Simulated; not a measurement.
# Ho2In2Ag4, r2SCAN: a self-consistent calculation at fixed positions

Program: an electronic-structure code (development build), plane waves with its own PAW datasets. The cell matches entry 1509820 of the Crystallography Open Database, at 1.020 times its volume per atom.

## Input

Lengths are in Å, energies in eV and positions fractional. Keys for the starting density, mixing and convergence are left out.

```yaml
crystal:
  lattice:
    - [0.0, 6.93769482, 6.93769482]
    - [3.46884741, 0.0, 3.46884741]
    - [3.46884741, 3.46884741, 0.0]
  atoms:
    - { symbol: Ho, position: [0.0, 0.0, 0.0], spin: 4.0 }
    - { symbol: Ho, position: [0.5, 0.0, 0.0], spin: -4.0 }
    - { symbol: In, position: [0.25, 0.5, 0.5] }
    - { symbol: In, position: [0.75, 0.5, 0.5] }
    - { symbol: Ag, position: [0.125, 0.25, 0.25] }
    - { symbol: Ag, position: [0.625, 0.25, 0.25] }
    - { symbol: Ag, position: [0.375, 0.75, 0.75] }
    - { symbol: Ag, position: [0.875, 0.75, 0.75] }
kpoints:
  mp_grid: { grid: [3, 5, 5], shift: [0.5, 0.5, 0.5] }
magnetization:
  spin_polarized: true
scf:
  occupations: { method: fermi_dirac }
hamiltonian:
  pseudopotentials: { kind: paw }
  xc: r2scan
basis:
  ecutwfc: 500
```

## Result

- Free energy: -64306.6211 eV per cell, -8038.3276 eV per atom (its zero depends on the PAW datasets)
- Energy extrapolated to zero smearing: -64306.5157 eV per cell
- Valence electrons: 144
- k-points at the start of the run: 38 (the crystal's symmetry wasn't imposed)
- Spin: collinear
- Total spin moment of the cell: about 0.0 μB

Electrons near each atom are the smooth valence density's integral over a sphere (radii in Å: Ho 1.40, In 1.40, Ag 1.40). The spheres may overlap, only waves up to 11 Å⁻¹ are summed, and the values aren't ionic charges. The spin moments are the program's own, from other spheres that don't overlap.

| Atom | Electrons | Spin moment, μB |
|---|---|---|
| Ho 1 | 18.84 | 3.76 |
| Ho 2 | 18.84 | -3.76 |
| In 3 | 11.49 | 0.00 |
| In 4 | 11.49 | 0.00 |
| Ag 5 | 18.15 | 0.00 |
| Ag 6 | 18.15 | 0.00 |
| Ag 7 | 18.15 | 0.00 |
| Ag 8 | 18.15 | 0.00 |

Long-wave Fourier components of the smooth valence density, as its integral over the cell times exp(-iG·r), in electrons:

| h k l | d, Å | Re | Im |
|---|---|---|---|
| 0 0 1 | 4.005 | 13.0 | 0.00 |
| 0 1 0 | 4.005 | 13.0 | 0.00 |
| 2 0 0 | 4.005 | 13.0 | 0.00 |
| 2 1 1 | 4.005 | 13.0 | 0.00 |
| 0 1 1 | 3.469 | -9.14 | 0.00 |
| 2 0 1 | 3.469 | -9.14 | 0.00 |
| 2 1 0 | 3.469 | -9.14 | 0.00 |
| 0 1 -1 | 2.453 | 77.7 | 0.00 |
| 2 0 -1 | 2.453 | 77.7 | 0.00 |
| 2 1 2 | 2.453 | 77.7 | 0.00 |
| 2 2 1 | 2.453 | 77.7 | 0.00 |
| 2 -1 0 | 2.453 | 77.7 | 0.00 |
| 4 1 1 | 2.453 | 77.7 | 0.00 |
| 2 2 2 | 2.092 | 9.64 | 0.00 |

This state isn't known to be the ground state. An open f shell has many self-consistent states, and a run often ends in a higher one.
